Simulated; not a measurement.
# Au2Cl6Cs2, a composed functional: a self-consistent calculation at fixed positions

Program: an electronic-structure code (development build), plane waves with its own PAW datasets. The cell is a known structure type with other elements put in, at an estimated volume. It was generated, and needn't be a real material.

## Input

Lengths are in Å, energies in eV and positions fractional. Keys for the starting density, mixing and convergence are left out.

```yaml
crystal:
  lattice:
    - [0.0, 7.485281, 0.0]
    - [7.485281, 0.0, 0.0]
    - [3.742641, 3.742641, -5.454352]
  atoms:
    - { symbol: Au, position: [0.0, 0.0, 0.0] }
    - { symbol: Au, position: [0.5, 0.5, 0.0] }
    - { symbol: Cl, position: [0.222, 0.222, 0.0] }
    - { symbol: Cl, position: [0.222, 0.778, 0.0] }
    - { symbol: Cl, position: [0.778, 0.778, 0.0] }
    - { symbol: Cl, position: [0.778, 0.222, 0.0] }
    - { symbol: Cl, position: [0.7122, 0.7122, 0.5756] }
    - { symbol: Cl, position: [0.2878, 0.2878, 0.4244] }
    - { symbol: Cs, position: [0.75, 0.25, 0.5] }
    - { symbol: Cs, position: [0.25, 0.75, 0.5] }
kpoints:
  mp_grid: { grid: [2, 2, 2], shift: [0, 0, 0] }
magnetization:
  spin_polarized: false
scf:
  occupations: { method: fermi_dirac, width: 0.0846 }
hamiltonian:
  pseudopotentials: { kind: paw }
  xc: { preset: r2scan0, exx: 0.357 }
basis:
  ecutwfc: 500
```

## Result

The hybrid ran on the mesh above. Its free energy and density were then corrected to a 3×3×4 mesh, by adding the change that an r2SCAN run showed between the two meshes.

- Free energy: -44203.1814 eV per cell, -4420.3181 eV per atom (its zero depends on the PAW datasets)
- Valence electrons: 98
- k-points at the start of the run: 4
- Spin: not polarised

Electrons near each atom are the smooth valence density's integral over a sphere (radii in Å: Au 1.40, Cl 1.28, Cs 1.40). The spheres may overlap, only waves up to 11 Å⁻¹ are summed, and the values aren't ionic charges.

| Atom | Electrons |
|---|---|
| Au 1 | 17.88 |
| Au 2 | 17.87 |
| Cl 3 | 6.22 |
| Cl 4 | 6.22 |
| Cl 5 | 6.22 |
| Cl 6 | 6.22 |
| Cl 7 | 6.28 |
| Cl 8 | 6.28 |
| Cs 9 | 6.66 |
| Cs 10 | 6.66 |

Long-wave Fourier components of the smooth valence density, as its integral over the cell times exp(-iG·r), in electrons:

| h k l | d, Å | Re | Im |
|---|---|---|---|
| 0 1 0 | 6.172 | 1.23 | 0.00 |
| 0 1 1 | 6.172 | 1.23 | 0.00 |
| 1 0 0 | 6.172 | 1.23 | 0.00 |
| 1 0 1 | 6.172 | 1.23 | 0.00 |
| 0 0 1 | 5.454 | 32.5 | 0.00 |
| 1 1 1 | 5.293 | 31.9 | 0.00 |
| 1 -1 0 | 5.293 | 31.9 | 0.00 |
| 1 1 0 | 3.798 | 28.6 | 0.00 |
| 1 -1 1 | 3.798 | 28.6 | 0.00 |
| 1 -1 -1 | 3.798 | 28.6 | 0.00 |
| 1 1 2 | 3.798 | 28.6 | 0.00 |
| 0 2 1 | 3.743 | 28.0 | 0.00 |
| 2 0 1 | 3.743 | 28.0 | 0.00 |
| 0 1 2 | 3.271 | 7.75 | 0.00 |

This state isn't known to be the ground state.
